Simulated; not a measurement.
# OFe, r2SCAN: a self-consistent calculation at fixed positions

Program: an electronic-structure code (development build), plane waves with its own PAW datasets. The system is an isolated atom, molecule or cluster in a periodic box.

## Input

Lengths are in Å, energies in eV and positions fractional. Keys for the starting density, mixing and convergence are left out.

```yaml
crystal:
  lattice:
    - [9.756365, 0.0, 0.0]
    - [0.0, 11.483131, 0.0]
    - [0.0, 0.0, 10.040527]
  atoms:
    - { symbol: O, position: [0.478873187, 0.595434631, 0.491055986], spin: 2.0 }
    - { symbol: Fe, position: [0.521126813, 0.404565369, 0.508944014], spin: -4.0 }
kpoints:
  mp_grid: { grid: [1, 1, 1], shift: [0.0, 0.0, 0.0] }
magnetization:
  spin_polarized: true
scf:
  occupations: { method: fermi_dirac, width: 0.086 }
hamiltonian:
  pseudopotentials: { kind: paw }
  xc: r2scan
basis:
  ecutwfc: 500
```

## Result

- Free energy: -5046.9346 eV per cell, -2523.4673 eV per atom (its zero depends on the PAW datasets)
- Energy extrapolated to zero smearing: -5046.9340 eV per cell
- Valence electrons: 22
- k-points at the start of the run: 1
- Spin: collinear
- Total spin moment of the cell: about -6.0 μB

Electrons near each atom are the smooth valence density's integral over a sphere (radii in Å: O 0.95, Fe 1.40). The spheres may overlap, only waves up to 11 Å⁻¹ are summed, and the values aren't ionic charges. The spin moments are the program's own, from other spheres that don't overlap.

| Atom | Electrons | Spin moment, μB |
|---|---|---|
| O 1 | 5.26 | -1.16 |
| Fe 2 | 14.64 | -3.58 |

Long-wave Fourier components of the smooth valence density, as its integral over the cell times exp(-iG·r), in electrons:

| h k l | d, Å | Re | Im |
|---|---|---|---|
| 0 1 0 | 11.483 | -17.6 | -5.13 |
| 0 0 1 | 10.040 | -21.2 | 0.51 |
| 1 0 0 | 9.756 | -21.0 | 1.19 |
| 0 1 1 | 7.559 | 17.6 | 4.55 |
| 0 1 -1 | 7.559 | 16.3 | 5.37 |
| 1 1 0 | 7.435 | 18.4 | 3.94 |
| 1 -1 0 | 7.435 | 15.2 | -5.84 |
| 1 0 1 | 6.997 | 20.1 | -1.63 |
| 1 0 -1 | 6.997 | 20.4 | -0.67 |
| 1 1 1 | 5.975 | -18.3 | -3.37 |
| 1 1 -1 | 5.975 | -17.2 | -4.28 |
| 1 -1 1 | 5.975 | -14.0 | 5.98 |
| 1 -1 -1 | 5.975 | -15.5 | 5.35 |
| 0 2 0 | 5.742 | 7.02 | 7.77 |

This state isn't known to be the ground state.
